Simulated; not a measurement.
# Be8Mg4N8, r2SCAN: a self-consistent calculation at fixed positions

Program: an electronic-structure code (development build), plane waves with its own PAW datasets. The cell is a crystal's, with a point defect. It was generated, and needn't be a real material. It carries a charge of +1 e.

## Input

Lengths are in Å, energies in eV and positions fractional. Keys for the starting density, mixing and convergence are left out.

```yaml
crystal:
  lattice:
    - [4.400781, 2.492649, -0.042531]
    - [-3.017122, 5.129524, 0.072531]
    - [-0.06783, 0.032934, 4.996536]
  atoms:
    - { symbol: Be, position: [0.99937, 0.008179, 0.994428] }
    - { symbol: Mg, position: [0.991732, 0.507443, 0.002455] }
    - { symbol: Mg, position: [0.514665, 0.734091, 0.00582] }
    - { symbol: Mg, position: [0.524031, 0.25419, 0.002622] }
    - { symbol: "N", position: [0.166496, 0.245103, 0.273916] }
    - { symbol: "N", position: [0.167397, 0.74343, 0.282197] }
    - { symbol: "N", position: [0.65744, 0.993164, 0.279686] }
    - { symbol: "N", position: [0.65298, 0.497523, 0.270788] }
    - { symbol: "N", position: [0.328747, 0.499286, 0.72365] }
    - { symbol: "N", position: [0.325208, 0.995339, 0.725253] }
    - { symbol: "N", position: [0.824091, 0.241295, 0.733388] }
    - { symbol: "N", position: [0.831511, 0.748633, 0.726984] }
    - { symbol: Be, position: [0.169788, 0.261055, 0.622752] }
    - { symbol: Be, position: [0.169455, 0.748518, 0.621699] }
    - { symbol: Be, position: [0.658259, 0.006751, 0.628617] }
    - { symbol: Mg, position: [0.671082, 0.503774, 0.608126] }
    - { symbol: Be, position: [0.338927, 0.498331, 0.371502] }
    - { symbol: Be, position: [0.329442, 0.009098, 0.377906] }
    - { symbol: Be, position: [0.836449, 0.251406, 0.374075] }
    - { symbol: Be, position: [0.830659, 0.748919, 0.381312] }
kpoints:
  mp_grid: { grid: [4, 3, 4], shift: [0.5, 0.0, 0.0] }
magnetization:
  spin_polarized: false
scf:
  occupations: { method: fermi_dirac, width: 0.0153 }
  lower_state_search: "off"
hamiltonian:
  pseudopotentials: { kind: paw }
  xc: r2scan
total_charge: 1
basis:
  ecutwfc: 500
```

## Result

- Free energy: -11556.8506 eV per cell, -577.8425 eV per atom (its zero depends on the PAW datasets)
- Energy extrapolated to zero smearing: -11556.8489 eV per cell
- Valence electrons: 95
- k-points at the start of the run: 24
- Spin: not polarised

Electrons near each atom are the smooth valence density's integral over a sphere (radii in Å: Be 1.31, Mg 1.40, N 1.02). The spheres may overlap, only waves up to 11 Å⁻¹ are summed, and the values aren't ionic charges.

| Atom | Electrons |
|---|---|
| Be 1 | 1.64 |
| Mg 2 | 9.67 |
| Mg 3 | 9.75 |
| Mg 4 | 9.77 |
| N 5 | 5.12 |
| N 6 | 5.09 |
| N 7 | 5.10 |
| N 8 | 5.31 |
| N 9 | 5.21 |
| N 10 | 5.08 |
| N 11 | 5.17 |
| N 12 | 5.18 |
| Be 13 | 3.54 |
| Be 14 | 3.75 |
| Be 15 | 3.66 |
| Mg 16 | 12.18 |
| Be 17 | 3.88 |
| Be 18 | 3.70 |
| Be 19 | 3.44 |
| Be 20 | 3.63 |

Long-wave Fourier components of the smooth valence density, as the integral over the cell of the density times exp(-iG·r), in electrons:

| h k l | d, Å | Re | Im |
|---|---|---|---|
| 0 1 0 | 5.949 | -16.2 | 0.64 |
| 1 0 0 | 5.056 | -11.4 | 8.60 |
| 0 0 1 | 4.995 | 8.31 | 4.11 |
| 1 -1 0 | 3.884 | -2.85 | -6.79 |
| 0 1 1 | 3.872 | -2.70 | -4.14 |
| 1 1 0 | 3.823 | -2.18 | -6.15 |
| 0 1 -1 | 3.780 | -2.66 | 3.61 |
| 1 0 -1 | 3.583 | -0.11 | -0.90 |
| 1 0 1 | 3.524 | -8.17 | -3.22 |
| 1 -1 -1 | 3.110 | -12.6 | 1.92 |
| 1 1 1 | 3.040 | -4.50 | 6.34 |
| 1 1 -1 | 3.031 | -10.9 | 1.84 |
| 1 -1 1 | 3.024 | -4.93 | 5.57 |
| 0 2 0 | 2.974 | 0.11 | -2.45 |

This state isn't known to be the ground state.
